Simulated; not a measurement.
# GePt4F8, revPBE: a self-consistent calculation at fixed positions

Program: an electronic-structure code (development build), plane waves with its own PAW datasets. The cell is a known structure type with other elements put in, at an estimated volume. It was generated, and needn't be a real material.

## Input

Lengths are in Å, energies in eV and positions fractional. Keys for the starting density, mixing and convergence are left out.

```yaml
crystal:
  lattice:
    - [0.0, 3.09558, 0.0]
    - [6.267906, -1.54779, 0.0]
    - [-0.69718, 1.54779, -7.938119]
  atoms:
    - { symbol: Ge, position: [0.0, 0.0, 0.0] }
    - { symbol: Pt, position: [0.7576, 0.1556, 0.6404] }
    - { symbol: Pt, position: [0.2424, 0.8444, 0.3596] }
    - { symbol: Pt, position: [0.4621, 0.6433, 0.7191] }
    - { symbol: Pt, position: [0.5379, 0.3567, 0.2809] }
    - { symbol: F, position: [0.1627, 0.1071, 0.7817] }
    - { symbol: F, position: [0.8373, 0.8929, 0.2183] }
    - { symbol: F, position: [0.6446, 0.8274, 0.5382] }
    - { symbol: F, position: [0.3554, 0.1726, 0.4618] }
    - { symbol: F, position: [0.4403, 0.8068, 0.9262] }
    - { symbol: F, position: [0.5597, 0.1932, 0.0738] }
    - { symbol: F, position: [0.8912, 0.476, 0.6936] }
    - { symbol: F, position: [0.1088, 0.524, 0.3064] }
kpoints:
  mp_grid: { grid: [6, 3, 3], shift: [0.5, 0.5, 0.5] }
magnetization:
  spin_polarized: false
scf:
  occupations: { method: fermi_dirac, width: 0.0488 }
  lower_state_search: "off"
hamiltonian:
  pseudopotentials: { kind: paw }
  xc: revpbe
basis:
  ecutwfc: 420
```

## Result

- Free energy: -60877.4819 eV per cell, -4682.8832 eV per atom (its zero depends on the PAW datasets)
- Energy extrapolated to zero smearing: -60877.4412 eV per cell
- Valence electrons: 142
- k-points at the start of the run: 27
- Spin: not polarised

Electrons near each atom are the smooth valence density's integral over a sphere (radii in Å: Ge 1.40, Pt 1.40, F 0.96). The spheres may overlap, only waves up to 11 Å⁻¹ are summed, and the values aren't ionic charges.

| Atom | Electrons |
|---|---|
| Ge 1 | 13.61 |
| Pt 2 | 17.46 |
| Pt 3 | 17.46 |
| Pt 4 | 17.93 |
| Pt 5 | 17.93 |
| F 6 | 6.88 |
| F 7 | 6.88 |
| F 8 | 6.85 |
| F 9 | 6.85 |
| F 10 | 6.89 |
| F 11 | 6.89 |
| F 12 | 6.96 |
| F 13 | 6.96 |

Long-wave Fourier components of the smooth valence density, as its integral over the cell times exp(-iG·r), in electrons:

| h k l | d, Å | Re | Im |
|---|---|---|---|
| 0 0 1 | 7.938 | -17.5 | 0.00 |
| 0 1 0 | 6.244 | 18.4 | 0.00 |
| 0 1 -1 | 5.131 | 11.8 | 0.00 |
| 0 1 1 | 4.711 | 6.97 | 0.00 |
| 0 0 2 | 3.969 | -21.1 | 0.00 |
| 0 1 -2 | 3.491 | 44.1 | 0.00 |
| 0 1 2 | 3.224 | 13.9 | 0.00 |
| 0 2 0 | 3.122 | -5.32 | 0.00 |
| 0 2 -1 | 2.996 | -27.0 | 0.00 |
| 1 0 0 | 2.964 | -13.1 | 0.00 |
| 1 -1 1 | 2.964 | -13.1 | 0.00 |
| 1 0 1 | 2.941 | -0.68 | 0.00 |
| 1 -1 0 | 2.941 | -0.68 | 0.00 |
| 0 2 1 | 2.822 | 46.9 | 0.00 |

This state isn't known to be the ground state.
